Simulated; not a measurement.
# Ce2B2O6, LDA +U: a self-consistent calculation at fixed positions

Program: an electronic-structure code (development build), plane waves with its own PAW datasets. The cell is a known structure type with other elements put in, at an estimated volume. It was generated, and needn't be a real material.

## Input

Lengths are in Å, energies in eV and positions fractional. Keys for the starting density, mixing and convergence are left out.

```yaml
crystal:
  lattice:
    - [2.544633, 4.407432, 0.0]
    - [-2.544633, 4.407432, 0.0]
    - [0.0, -2.938288, 5.620841]
  atoms:
    - { symbol: Ce, position: [0.0, 0.0, 0.0], spin: 1.0 }
    - { symbol: Ce, position: [0.5, 0.5, 0.5], spin: -1.0 }
    - { symbol: B, position: [0.25, 0.25, 0.75] }
    - { symbol: B, position: [0.75, 0.75, 0.25] }
    - { symbol: O, position: [0.5301, 0.25, 0.75] }
    - { symbol: O, position: [0.9699, 0.5301, 0.75] }
    - { symbol: O, position: [0.25, 0.9699, 0.75] }
    - { symbol: O, position: [0.4699, 0.75, 0.25] }
    - { symbol: O, position: [0.0301, 0.4699, 0.25] }
    - { symbol: O, position: [0.75, 0.0301, 0.25] }
kpoints:
  mp_grid: { grid: [4, 4, 3], shift: [0.5, 0.5, 0.5] }
magnetization:
  spin_polarized: true
scf:
  occupations: { method: fermi_dirac, width: 0.115 }
hamiltonian:
  pseudopotentials: { kind: paw }
  xc: lda
  hubbard:
    sites: [{ species: Ce, l: f, u: 4.08, j: 0.66 }]
    projectors: all-electron-ortho-atomic
basis:
  ecutwfc: 420
```

## Result

- Free energy: -16439.0906 eV per cell, -1643.9091 eV per atom (its zero depends on the PAW datasets)
- Energy extrapolated to zero smearing: -16439.0906 eV per cell
- Valence electrons: 66
- k-points at the start of the run: 24
- Spin: collinear
- Total spin moment of the cell: about 0.0 μB

Electrons near each atom are the smooth valence density's integral over a sphere (radii in Å: Ce 1.40, B 1.15, O 0.95). The spheres may overlap, only waves up to 11 Å⁻¹ are summed, and the values aren't ionic charges. The spin moments are the program's own, from other spheres that don't overlap.

| Atom | Electrons | Spin moment, μB |
|---|---|---|
| Ce 1 | 9.49 | 0.92 |
| Ce 2 | 9.49 | -0.92 |
| B 3 | 4.75 | 0.00 |
| B 4 | 4.75 | 0.00 |
| O 5 | 5.84 | 0.00 |
| O 6 | 5.84 | 0.00 |
| O 7 | 5.84 | 0.00 |
| O 8 | 5.84 | 0.00 |
| O 9 | 5.84 | 0.00 |
| O 10 | 5.84 | 0.00 |

Long-wave Fourier components of the smooth valence density, as the integral over the cell of the density times exp(-iG·r), in electrons:

| h k l | d, Å | Re | Im |
|---|---|---|---|
| 0 1 -1 | 3.906 | 3.53 | 0.00 |
| 1 0 -1 | 3.906 | 3.53 | 0.00 |
| 1 1 0 | 3.906 | 3.53 | 0.00 |
| 0 1 1 | 3.046 | 17.6 | 0.00 |
| 1 0 1 | 3.046 | 17.6 | 0.00 |
| 1 1 -2 | 3.046 | 17.6 | 0.00 |
| 0 0 2 | 2.810 | -19.8 | 0.00 |
| 1 2 -1 | 2.545 | -1.96 | 0.00 |
| 1 -1 0 | 2.545 | -1.96 | 0.00 |
| 2 1 -1 | 2.545 | -1.96 | 0.00 |
| 1 2 -2 | 2.318 | -17.0 | 0.00 |
| 1 -1 1 | 2.318 | 17.0 | 0.00 |
| 1 -1 -1 | 2.318 | -17.0 | 0.00 |
| 1 2 0 | 2.318 | 17.0 | 0.00 |

This state isn't known to be the ground state. An open f shell has many self-consistent states, and a run often ends in a higher one.
